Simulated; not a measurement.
# Si7C8, r2SCAN: a self-consistent calculation at fixed positions

Program: an electronic-structure code (development build), plane waves with its own PAW datasets. The cell is a crystal's, with a point defect. It was generated, and needn't be a real material.

## Input

Lengths are in Å, energies in eV and positions fractional. Keys for the starting density, mixing and convergence are left out.

```yaml
crystal:
  lattice:
    - [0.0, 4.3614382, 4.3614382]
    - [4.3614382, 0.0, 4.3614382]
    - [4.3614382, 4.3614382, 0.0]
  atoms:
    - { symbol: Si, position: [0.0, 0.0, 0.5] }
    - { symbol: Si, position: [0.0, 0.5, 0.0] }
    - { symbol: Si, position: [0.0, 0.5, 0.5] }
    - { symbol: Si, position: [0.5, 0.0, 0.0] }
    - { symbol: Si, position: [0.5, 0.0, 0.5] }
    - { symbol: Si, position: [0.5, 0.5, 0.0] }
    - { symbol: Si, position: [0.5, 0.5, 0.5] }
    - { symbol: C, position: [0.13068831, 0.13068831, 0.13068831], spin: 0.25 }
    - { symbol: C, position: [0.13068831, 0.13068831, 0.607935069], spin: 0.25 }
    - { symbol: C, position: [0.13068831, 0.607935069, 0.13068831], spin: 0.25 }
    - { symbol: C, position: [0.125, 0.625, 0.625] }
    - { symbol: C, position: [0.607935069, 0.13068831, 0.13068831], spin: 0.25 }
    - { symbol: C, position: [0.625, 0.125, 0.625] }
    - { symbol: C, position: [0.625, 0.625, 0.125] }
    - { symbol: C, position: [0.625, 0.625, 0.625] }
kpoints:
  mp_grid: { grid: [4, 4, 4], shift: [0.0, 0.0, 0.0] }
magnetization:
  spin_polarized: true
scf:
  occupations: { method: gaussian, width: 0.0905 }
hamiltonian:
  pseudopotentials: { kind: paw }
  xc: r2scan
basis:
  ecutwfc: 500
total_charge: -3
```

## Result

- Free energy: -6455.7921 eV per cell, -430.3861 eV per atom (its zero depends on the PAW datasets)
- Energy extrapolated to zero smearing: -6455.7875 eV per cell
- Valence electrons: 63
- k-points at the start of the run: 8
- Spin: collinear
- Total spin moment of the cell: about 1.1 μB

Electrons near each atom are the smooth valence density's integral over a sphere (radii in Å: Si 1.40, C 1.06). The spheres may overlap, only waves up to 11 Å⁻¹ are summed, and the values aren't ionic charges. The spin moments are the program's own, from other spheres that don't overlap.

| Atom | Electrons | Spin moment, μB |
|---|---|---|
| Si 1 | 4.75 | 0.00 |
| Si 2 | 4.75 | 0.00 |
| Si 3 | 4.75 | 0.00 |
| Si 4 | 4.75 | 0.00 |
| Si 5 | 4.75 | 0.00 |
| Si 6 | 4.75 | 0.00 |
| Si 7 | 4.66 | 0.00 |
| C 8 | 4.18 | 0.18 |
| C 9 | 4.18 | 0.18 |
| C 10 | 4.18 | 0.18 |
| C 11 | 4.36 | 0.00 |
| C 12 | 4.18 | 0.18 |
| C 13 | 4.36 | 0.00 |
| C 14 | 4.36 | 0.00 |
| C 15 | 4.36 | 0.00 |

Long-wave Fourier components of the smooth valence density, as its integral over the cell times exp(-iG·r), in electrons:

| h k l | d, Å | Re | Im |
|---|---|---|---|
| 0 1 0 | 5.036 | -2.65 | -0.74 |
| 1 0 0 | 5.036 | -2.65 | -0.74 |
| 1 1 1 | 5.036 | -2.65 | 0.74 |
| 0 0 1 | 5.036 | -2.65 | -0.74 |
| 0 1 1 | 4.361 | -2.96 | 0.00 |
| 1 0 1 | 4.361 | -2.96 | 0.00 |
| 1 1 0 | 4.361 | -2.96 | 0.00 |
| 1 2 1 | 3.084 | -0.94 | 0.00 |
| 1 -1 0 | 3.084 | -0.94 | 0.00 |
| 2 1 1 | 3.084 | -0.94 | 0.00 |
| 0 1 -1 | 3.084 | -0.94 | 0.00 |
| 1 0 -1 | 3.084 | -0.94 | 0.00 |
| 1 1 2 | 3.084 | -0.94 | 0.00 |
| 0 2 1 | 2.630 | -0.69 | 0.26 |

This state isn't known to be the ground state.
